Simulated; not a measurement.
# Cd4, PBE: a self-consistent calculation at fixed positions

Program: an electronic-structure code (development build), plane waves with its own PAW datasets. The cell is a known structure type with other elements put in, then strained and with its atoms displaced. It was generated, and needn't be a real material.

## Input

Lengths are in Å, energies in eV and positions fractional. Keys for the starting density, mixing and convergence are left out.

```yaml
crystal:
  lattice:
    - [5.730638, -0.126118, -0.137284]
    - [-0.126118, 5.742468, 0.005871]
    - [-0.137284, 0.005871, 5.478849]
  atoms:
    - { symbol: Cd, position: [0.98895, 0.941341, 0.017734] }
    - { symbol: Cd, position: [0.5067, 0.058606, 0.403898] }
    - { symbol: Cd, position: [0.060819, 0.427347, 0.452511] }
    - { symbol: Cd, position: [0.489761, 0.475082, 0.035237] }
kpoints:
  mp_grid: { grid: [3, 3, 4], shift: [0.5, 0.0, 0.5] }
magnetization:
  spin_polarized: false
scf:
  occupations: { method: fermi_dirac }
  lower_state_search: "off"
hamiltonian:
  pseudopotentials: { kind: paw }
  xc: pbe
basis:
  ecutwfc: 420
```

## Result

- Free energy: -33016.0299 eV per cell, -8254.0075 eV per atom (its zero depends on the PAW datasets)
- Energy extrapolated to zero smearing: -33016.0154 eV per cell
- Valence electrons: 80
- k-points at the start of the run: 18
- Spin: not polarised

Electrons near each atom are the smooth valence density's integral over a sphere (radii in Å: Cd 1.40). The spheres may overlap, only waves up to 11 Å⁻¹ are summed, and the values aren't ionic charges.

| Atom | Electrons |
|---|---|
| Cd 1 | 18.56 |
| Cd 2 | 18.58 |
| Cd 3 | 18.57 |
| Cd 4 | 18.57 |

Long-wave Fourier components of the smooth valence density, as its integral over the cell times exp(-iG·r), in electrons:

| h k l | d, Å | Re | Im |
|---|---|---|---|
| 0 1 0 | 5.738 | -0.34 | -10.5 |
| 1 0 0 | 5.721 | -1.27 | -5.75 |
| 0 0 1 | 5.474 | 3.33 | -20.8 |
| 1 -1 0 | 4.144 | 5.36 | 0.59 |
| 1 0 -1 | 4.056 | 0.73 | -1.18 |
| 1 1 0 | 3.966 | -0.52 | 15.2 |
| 0 1 1 | 3.962 | -4.31 | 12.1 |
| 0 1 -1 | 3.960 | 5.99 | 16.9 |
| 1 0 1 | 3.862 | -2.15 | 11.3 |
| 1 -1 -1 | 3.362 | 48.5 | -17.9 |
| 1 1 -1 | 3.264 | 46.3 | -1.71 |
| 1 -1 1 | 3.248 | 47.0 | -5.96 |
| 1 1 1 | 3.161 | 53.8 | 12.2 |
| 0 2 0 | 2.869 | 39.8 | 14.4 |

This state isn't known to be the ground state.
